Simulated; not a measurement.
# BSe, r2SCAN: a self-consistent calculation at fixed positions

Program: an electronic-structure code (development build), plane waves with its own PAW datasets. The system is an isolated atom, molecule or cluster in a periodic box.

## Input

Lengths are in Å, energies in eV and positions fractional. Keys for the starting density, mixing and convergence are left out.

```yaml
crystal:
  lattice:
    - [11.745141, 0.0, 0.0]
    - [0.0, 10.620289, 0.0]
    - [0.0, 0.0, 10.840545]
  atoms:
    - { symbol: B, position: [0.429641964, 0.490284834, 0.496622449], spin: 0.5 }
    - { symbol: Se, position: [0.570358036, 0.509715166, 0.503377551], spin: 0.5 }
kpoints:
  mp_grid: { grid: [1, 1, 1], shift: [0.0, 0.0, 0.0] }
magnetization:
  spin_polarized: true
scf:
  occupations: { method: gaussian, width: 0.1323 }
hamiltonian:
  pseudopotentials: { kind: paw }
  xc: r2scan
basis:
  ecutwfc: 500
```

## Result

- Free energy: -5631.1701 eV per cell, -2815.5850 eV per atom (its zero depends on the PAW datasets)
- Energy extrapolated to zero smearing: -5631.1701 eV per cell
- Valence electrons: 19
- k-points at the start of the run: 1
- Spin: collinear
- Total spin moment of the cell: about 1.0 μB

Electrons near each atom are the smooth valence density's integral over a sphere (radii in Å: B 1.15, Se 1.40). The spheres may overlap, only waves up to 11 Å⁻¹ are summed, and the values aren't ionic charges. The spin moments are the program's own, from other spheres that don't overlap.

| Atom | Electrons | Spin moment, μB |
|---|---|---|
| B 1 | 2.79 | 0.34 |
| Se 2 | 15.29 | 0.01 |

Long-wave Fourier components of the smooth valence density, as its integral over the cell times exp(-iG·r), in electrons:

| h k l | d, Å | Re | Im |
|---|---|---|---|
| 1 0 0 | 11.745 | -16.6 | 5.47 |
| 0 0 1 | 10.841 | -18.2 | 0.27 |
| 0 1 0 | 10.620 | -18.2 | 0.77 |
| 1 0 1 | 7.966 | 15.8 | -5.56 |
| 1 0 -1 | 7.966 | 16.1 | -5.08 |
| 1 1 0 | 7.877 | 15.5 | -5.99 |
| 1 -1 0 | 7.877 | 16.3 | -4.62 |
| 0 1 1 | 7.586 | 17.4 | -1.01 |
| 0 1 -1 | 7.586 | 17.5 | -0.49 |
| 1 1 1 | 6.373 | -14.7 | 6.06 |
| 1 1 -1 | 6.373 | -15.0 | 5.61 |
| 1 -1 1 | 6.373 | -15.6 | 4.73 |
| 1 -1 -1 | 6.373 | -15.8 | 4.25 |
| 2 0 0 | 5.873 | 10.7 | -9.28 |

This state isn't known to be the ground state.
